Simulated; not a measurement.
# Rb2Br6Mn2, r2SCAN: a self-consistent calculation at fixed positions

Program: an electronic-structure code (development build), plane waves with its own PAW datasets. The cell matches entry 1532234 of the Crystallography Open Database, at 1.047 times its volume per atom.

## Input

Lengths are in Å, energies in eV and positions fractional. Keys for the starting density, mixing and convergence are left out.

```yaml
crystal:
  lattice:
    - [7.57753439, 0.0, 0.0]
    - [-3.7887672, 6.56233569, 0.0]
    - [0.0, 0.0, 6.64430548]
  atoms:
    - { symbol: Rb, position: [0.3333, 0.6667, 0.75] }
    - { symbol: Rb, position: [0.6666, 0.3333, 0.25] }
    - { symbol: Br, position: [0.16, 0.32, 0.25] }
    - { symbol: Br, position: [0.84, 0.16, 0.75] }
    - { symbol: Br, position: [0.68, 0.84, 0.25] }
    - { symbol: Br, position: [0.84, 0.68, 0.75] }
    - { symbol: Br, position: [0.16, 0.84, 0.25] }
    - { symbol: Br, position: [0.32, 0.16, 0.75] }
    - { symbol: Mn, position: [0.0, 0.0, 0.0] }
    - { symbol: Mn, position: [0.0, 0.0, 0.5] }
kpoints:
  mp_grid: { grid: [3, 3, 3], shift: [0.0, 0.0, 0.0] }
magnetization:
  spin_polarized: false
scf:
  occupations: { method: cold, width: 0.013 }
  lower_state_search: "off"
hamiltonian:
  pseudopotentials: { kind: paw }
  xc: r2scan
basis:
  ecutwfc: 500
```

## Result

- Free energy: -31129.4422 eV per cell, -3112.9442 eV per atom (its zero depends on the PAW datasets)
- Energy extrapolated to zero smearing: -31129.4422 eV per cell
- Valence electrons: 90
- k-points at the start of the run: 8
- Spin: not polarised

Electrons near each atom are the smooth valence density's integral over a sphere (radii in Å: Rb 1.40, Br 1.40, Mn 1.40). The spheres may overlap, only waves up to 11 Å⁻¹ are summed, and the values aren't ionic charges.

| Atom | Electrons |
|---|---|
| Rb 1 | 7.42 |
| Rb 2 | 7.42 |
| Br 3 | 6.09 |
| Br 4 | 6.09 |
| Br 5 | 6.09 |
| Br 6 | 6.09 |
| Br 7 | 6.09 |
| Br 8 | 6.09 |
| Mn 9 | 13.97 |
| Mn 10 | 13.97 |

Long-wave Fourier components of the smooth valence density, as its integral over the cell times exp(-iG·r), in electrons:

| h k l | d, Å | Re | Im |
|---|---|---|---|
| 1 0 0 | 6.562 | 27.6 | 0.00 |
| 1 -1 0 | 6.562 | 27.6 | 0.00 |
| 0 1 0 | 6.562 | 27.6 | 0.00 |
| 1 0 1 | 4.669 | 2.99 | 0.00 |
| 1 0 -1 | 4.669 | -2.99 | 0.00 |
| 1 -1 1 | 4.669 | -2.99 | 0.00 |
| 1 -1 -1 | 4.669 | 2.99 | 0.00 |
| 0 1 1 | 4.669 | -2.99 | 0.00 |
| 0 1 -1 | 4.669 | 2.99 | 0.00 |
| 2 -1 0 | 3.789 | 25.7 | 0.01 |
| 1 1 0 | 3.789 | 25.7 | 0.00 |
| 1 -2 0 | 3.789 | 25.7 | 0.00 |
| 0 0 2 | 3.322 | -8.14 | 0.00 |
| 2 0 0 | 3.281 | 7.14 | 0.00 |

This state isn't known to be the ground state.
